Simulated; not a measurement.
# Ir4Hg2Se6, r2SCAN: a self-consistent calculation at fixed positions

Program: an electronic-structure code (development build), plane waves with its own PAW datasets. The cell is a known structure type with other elements put in, at an estimated volume. It was generated, and needn't be a real material.

## Input

Lengths are in Å, energies in eV and positions fractional. Keys for the starting density, mixing and convergence are left out.

```yaml
crystal:
  lattice:
    - [7.309301, 0.0, 0.0]
    - [0.0, 7.309301, 0.0]
    - [0.0, 0.0, 5.267826]
  atoms:
    - { symbol: Ir, position: [0.0, 0.0, 0.0] }
    - { symbol: Ir, position: [0.5, 0.0, 0.0] }
    - { symbol: Ir, position: [0.0, 0.5, 0.0] }
    - { symbol: Ir, position: [0.5, 0.5, 0.0] }
    - { symbol: Hg, position: [0.33333, 0.66667, 0.3507] }
    - { symbol: Hg, position: [0.66667, 0.33333, 0.6493] }
    - { symbol: Se, position: [0.8196, 0.1804, 0.2492] }
    - { symbol: Se, position: [0.8196, 0.6392, 0.2492] }
    - { symbol: Se, position: [0.3608, 0.1804, 0.2492] }
    - { symbol: Se, position: [0.1804, 0.8196, 0.7508] }
    - { symbol: Se, position: [0.6392, 0.8196, 0.7508] }
    - { symbol: Se, position: [0.1804, 0.3608, 0.7508] }
kpoints:
  mp_grid: { grid: [3, 3, 4], shift: [0.0, 0.0, 0.0] }
magnetization:
  spin_polarized: false
scf:
  occupations: { method: fermi_dirac }
  lower_state_search: "off"
hamiltonian:
  pseudopotentials: { kind: paw }
  xc: r2scan
basis:
  ecutwfc: 500
```

## Result

- Free energy: -108309.0907 eV per cell, -9025.7576 eV per atom (its zero depends on the PAW datasets)
- Energy extrapolated to zero smearing: -108308.9556 eV per cell
- Valence electrons: 204
- k-points at the start of the run: 14
- Spin: not polarised

Electrons near each atom are the smooth valence density's integral over a sphere (radii in Å: Ir 1.40, Hg 1.40, Se 1.40). The spheres may overlap, only waves up to 11 Å⁻¹ are summed, and the values aren't ionic charges.

| Atom | Electrons |
|---|---|
| Ir 1 | 15.92 |
| Ir 2 | 16.35 |
| Ir 3 | 16.35 |
| Ir 4 | 15.74 |
| Hg 5 | 18.61 |
| Hg 6 | 18.61 |
| Se 7 | 15.08 |
| Se 8 | 15.28 |
| Se 9 | 15.28 |
| Se 10 | 15.08 |
| Se 11 | 15.28 |
| Se 12 | 15.28 |

Long-wave Fourier components of the smooth valence density, as its integral over the cell times exp(-iG·r), in electrons:

| h k l | d, Å | Re | Im |
|---|---|---|---|
| 0 1 0 | 7.309 | -12.2 | 0.00 |
| 1 0 0 | 7.309 | -12.2 | 0.00 |
| 0 0 1 | 5.268 | 36.9 | 0.00 |
| 1 1 0 | 5.168 | 7.84 | 0.00 |
| 1 -1 0 | 5.168 | -11.0 | 0.00 |
| 0 1 1 | 4.274 | 4.04 | 0.00 |
| 0 1 -1 | 4.274 | 14.4 | 0.00 |
| 1 0 1 | 4.274 | 14.4 | 0.00 |
| 1 0 -1 | 4.274 | 4.04 | 0.00 |
| 1 1 1 | 3.689 | -17.1 | 0.00 |
| 1 1 -1 | 3.689 | -17.1 | 0.00 |
| 1 -1 1 | 3.689 | 3.25 | 0.00 |
| 1 -1 -1 | 3.689 | 13.5 | 0.00 |
| 0 2 0 | 3.655 | -2.68 | 0.00 |

This state isn't known to be the ground state.
